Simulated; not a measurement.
# O4Ag2, r2SCAN: a self-consistent calculation at fixed positions

Program: an electronic-structure code (development build), plane waves with its own PAW datasets. The cell is a known structure type with other elements put in, then strained and with its atoms displaced. It was generated, and needn't be a real material.

## Input

Lengths are in Å, energies in eV and positions fractional. Keys for the starting density, mixing and convergence are left out.

```yaml
crystal:
  lattice:
    - [3.150722, 0.029094, 0.008457]
    - [-1.550164, 2.695683, 0.015118]
    - [0.022698, 0.059956, 8.5517]
  atoms:
    - { symbol: O, position: [0.342667, 0.663825, 0.385973] }
    - { symbol: O, position: [0.696675, 0.340155, 0.854921] }
    - { symbol: O, position: [0.022134, 0.015445, 0.676169] }
    - { symbol: O, position: [0.051652, 0.977234, 0.115729] }
    - { symbol: Ag, position: [0.350804, 0.714181, 0.991287] }
    - { symbol: Ag, position: [0.706545, 0.314285, 0.498048] }
kpoints:
  mp_grid: { grid: [7, 7, 2], shift: [0.0, 0.0, 0.5] }
magnetization:
  spin_polarized: false
scf:
  occupations: { method: fermi_dirac }
  lower_state_search: "off"
hamiltonian:
  pseudopotentials: { kind: paw }
  xc: r2scan
basis:
  ecutwfc: 500
```

## Result

- Free energy: -17467.7302 eV per cell, -2911.2884 eV per atom (its zero depends on the PAW datasets)
- Energy extrapolated to zero smearing: -17467.6503 eV per cell
- Valence electrons: 62
- k-points at the start of the run: 49
- Spin: not polarised

Electrons near each atom are the smooth valence density's integral over a sphere (radii in Å: O 0.95, Ag 1.40). The spheres may overlap, only waves up to 11 Å⁻¹ are summed, and the values aren't ionic charges.

| Atom | Electrons |
|---|---|
| O 1 | 5.55 |
| O 2 | 5.43 |
| O 3 | 5.32 |
| O 4 | 5.55 |
| Ag 5 | 18.44 |
| Ag 6 | 18.21 |

Long-wave Fourier components of the smooth valence density, as its integral over the cell times exp(-iG·r), in electrons:

| h k l | d, Å | Re | Im |
|---|---|---|---|
| 0 0 1 | 8.551 | 0.87 | 2.84 |
| 0 0 2 | 4.276 | 26.9 | 2.83 |
| 0 0 3 | 2.850 | 0.01 | -4.50 |
| 1 0 0 | 2.746 | -5.75 | 0.36 |
| 0 1 0 | 2.710 | -3.38 | 0.91 |
| 1 -1 0 | 2.702 | -13.1 | 0.01 |
| 1 0 1 | 2.623 | -6.51 | -14.7 |
| 1 0 -1 | 2.605 | 3.20 | -16.7 |
| 0 1 1 | 2.594 | 8.16 | 17.5 |
| 1 -1 -1 | 2.578 | -1.01 | 9.46 |
| 1 -1 1 | 2.575 | 5.23 | 9.52 |
| 0 1 -1 | 2.573 | -1.49 | 16.5 |
| 1 0 2 | 2.323 | -11.3 | -9.26 |
| 0 1 2 | 2.303 | -8.24 | -8.29 |

This state isn't known to be the ground state.
